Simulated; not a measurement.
# O4TbBi2I, r2SCAN: a self-consistent calculation at fixed positions

Program: an electronic-structure code (development build), plane waves with its own PAW datasets. The cell is a slab in vacuum. It was generated, and needn't be a real material.

## Input

Lengths are in Å, energies in eV and positions fractional. Keys for the starting density, mixing and convergence are left out.

```yaml
crystal:
  lattice:
    - [4.019782, 0.0, 0.0]
    - [0.448819, -9.708747, 0.0]
    - [0.0, 0.0, 19.22682599]
  atoms:
    - { symbol: O, position: [0.478585, 0.852879, 0.44209065] }
    - { symbol: O, position: [0.996497, 0.86621, 0.55615773] }
    - { symbol: O, position: [0.478687, 0.139748, 0.45648752] }
    - { symbol: O, position: [0.010059, 0.142599, 0.55728898] }
    - { symbol: Tb, position: [0.934298, 0.019883, 0.46235984] }
    - { symbol: Bi, position: [0.502835, 0.745611, 0.55790935] }
    - { symbol: Bi, position: [0.449054, 0.265767, 0.54874764] }
    - { symbol: I, position: [0.941679, 0.493877, 0.44557273] }
kpoints:
  mp_grid: { grid: [5, 2, 1], shift: [0.5, 0.0, 0.0] }
magnetization:
  spin_polarized: true
scf:
  occupations: { method: fermi_dirac }
hamiltonian:
  pseudopotentials: { kind: paw }
  xc: r2scan
efield:
  axis: 3
  dipole_correction: true
  amplitude: 0.29
basis:
  ecutwfc: 500
```

## Result

- Free energy: -44582.0572 eV per cell, -5572.7571 eV per atom (its zero depends on the PAW datasets)
- Energy extrapolated to zero smearing: -44582.0354 eV per cell
- Valence electrons: 90
- k-points at the start of the run: 6
- Spin: collinear
- Total spin moment of the cell: about 6.1 μB

Electrons near each atom are the smooth valence density's integral over a sphere (radii in Å: O 0.95, Tb 1.40, Bi 1.40, I 1.40). The spheres may overlap, only waves up to 11 Å⁻¹ are summed, and the values aren't ionic charges. The spin moments are the program's own, from other spheres that don't overlap.

| Atom | Electrons | Spin moment, μB |
|---|---|---|
| O 1 | 5.47 | 0.01 |
| O 2 | 5.58 | -0.01 |
| O 3 | 5.69 | 0.01 |
| O 4 | 5.64 | 0.00 |
| Tb 5 | 16.72 | 5.88 |
| Bi 6 | 12.51 | 0.00 |
| Bi 7 | 12.63 | 0.00 |
| I 8 | 15.02 | 0.00 |

Long-wave Fourier components of the smooth valence density, as its integral over the cell times exp(-iG·r), in electrons:

| h k l | d, Å | Re | Im |
|---|---|---|---|
| 0 0 1 | 19.227 | -84.2 | -0.09 |
| 0 1 0 | 9.709 | 14.8 | -2.71 |
| 0 0 2 | 9.613 | 68.3 | 0.61 |
| 0 1 1 | 8.666 | -15.2 | 4.25 |
| 0 1 -1 | 8.666 | -13.5 | 1.68 |
| 0 1 2 | 6.831 | 14.5 | -5.57 |
| 0 1 -2 | 6.831 | 11.6 | -1.65 |
| 0 0 3 | 6.409 | -45.9 | -1.78 |
| 0 1 3 | 5.349 | -12.7 | 6.00 |
| 0 1 -3 | 5.349 | -9.24 | 2.68 |
| 0 2 0 | 4.854 | 1.63 | -0.99 |
| 0 0 4 | 4.807 | 21.4 | 3.54 |
| 0 2 1 | 4.707 | -2.43 | -13.5 |
| 0 2 -1 | 4.707 | -1.53 | 15.8 |

This state isn't known to be the ground state. An open f shell has many self-consistent states, and a run often ends in a higher one.
